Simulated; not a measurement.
# ReO6MgSr2, PBEsol: a self-consistent calculation at fixed positions

Program: an electronic-structure code (development build), plane waves with its own PAW datasets. The cell is strained, with displaced atoms. It was generated, and needn't be a real material.

## Input

Lengths are in Å, energies in eV and positions fractional. Keys for the starting density, mixing and convergence are left out.

```yaml
crystal:
  lattice:
    - [0.0062, 5.420167, 0.010921]
    - [5.430954, 0.0062, 0.024456]
    - [2.701186, 2.705417, -3.874925]
  atoms:
    - { symbol: Re, position: [0.984144, 0.997635, 0.007625] }
    - { symbol: O, position: [0.25835, 0.243304, 0.990771] }
    - { symbol: O, position: [0.243937, 0.753731, 0.000941] }
    - { symbol: O, position: [0.761878, 0.754326, 0.991899] }
    - { symbol: O, position: [0.758048, 0.247855, 0.988108] }
    - { symbol: Mg, position: [0.494151, 0.488019, 0.008306] }
    - { symbol: O, position: [0.245611, 0.233308, 0.512391] }
    - { symbol: O, position: [0.752902, 0.749268, 0.505321] }
    - { symbol: Sr, position: [0.756347, 0.262211, 0.492182] }
    - { symbol: Sr, position: [0.242646, 0.744946, 0.492746] }
kpoints:
  mp_grid: { grid: [4, 4, 5], shift: [0.0, 0.5, 0.0] }
magnetization:
  spin_polarized: false
scf:
  occupations: { method: cold, width: 0.0482 }
  lower_state_search: "off"
hamiltonian:
  pseudopotentials: { kind: paw }
  xc: pbesol
basis:
  ecutwfc: 420
```

## Result

- Free energy: -23008.5309 eV per cell, -2300.8531 eV per atom (its zero depends on the PAW datasets)
- Energy extrapolated to zero smearing: -23008.5306 eV per cell
- Valence electrons: 81
- k-points at the start of the run: 40
- Spin: not polarised

Electrons near each atom are the smooth valence density's integral over a sphere (radii in Å: Re 1.40, O 0.95, Mg 1.40, Sr 1.40). The spheres may overlap, only waves up to 11 Å⁻¹ are summed, and the values aren't ionic charges.

| Atom | Electrons |
|---|---|
| Re 1 | 15.02 |
| O 2 | 5.76 |
| O 3 | 5.75 |
| O 4 | 5.79 |
| O 5 | 5.82 |
| Mg 6 | 10.59 |
| O 7 | 5.76 |
| O 8 | 5.74 |
| Sr 9 | 8.09 |
| Sr 10 | 8.09 |

Long-wave Fourier components of the smooth valence density, as its integral over the cell times exp(-iG·r), in electrons:

| h k l | d, Å | Re | Im |
|---|---|---|---|
| 0 1 0 | 4.473 | 3.01 | -0.40 |
| 1 0 0 | 4.457 | 3.96 | 0.67 |
| 1 0 1 | 4.440 | 2.20 | 0.58 |
| 0 1 1 | 4.436 | 4.01 | -0.46 |
| 0 0 1 | 3.893 | 16.0 | 0.01 |
| 1 1 1 | 3.841 | 16.0 | 1.09 |
| 1 -1 0 | 3.832 | 16.0 | -0.99 |
| 1 1 0 | 2.747 | 13.8 | 1.33 |
| 1 -1 1 | 2.736 | 13.9 | 0.73 |
| 1 -1 -1 | 2.726 | 13.7 | 0.08 |
| 1 1 2 | 2.721 | 13.7 | 1.28 |
| 0 2 1 | 2.715 | 13.7 | 0.23 |
| 2 0 1 | 2.710 | 13.6 | 1.72 |
| 0 1 -1 | 2.350 | -0.48 | -0.51 |

This state isn't known to be the ground state.
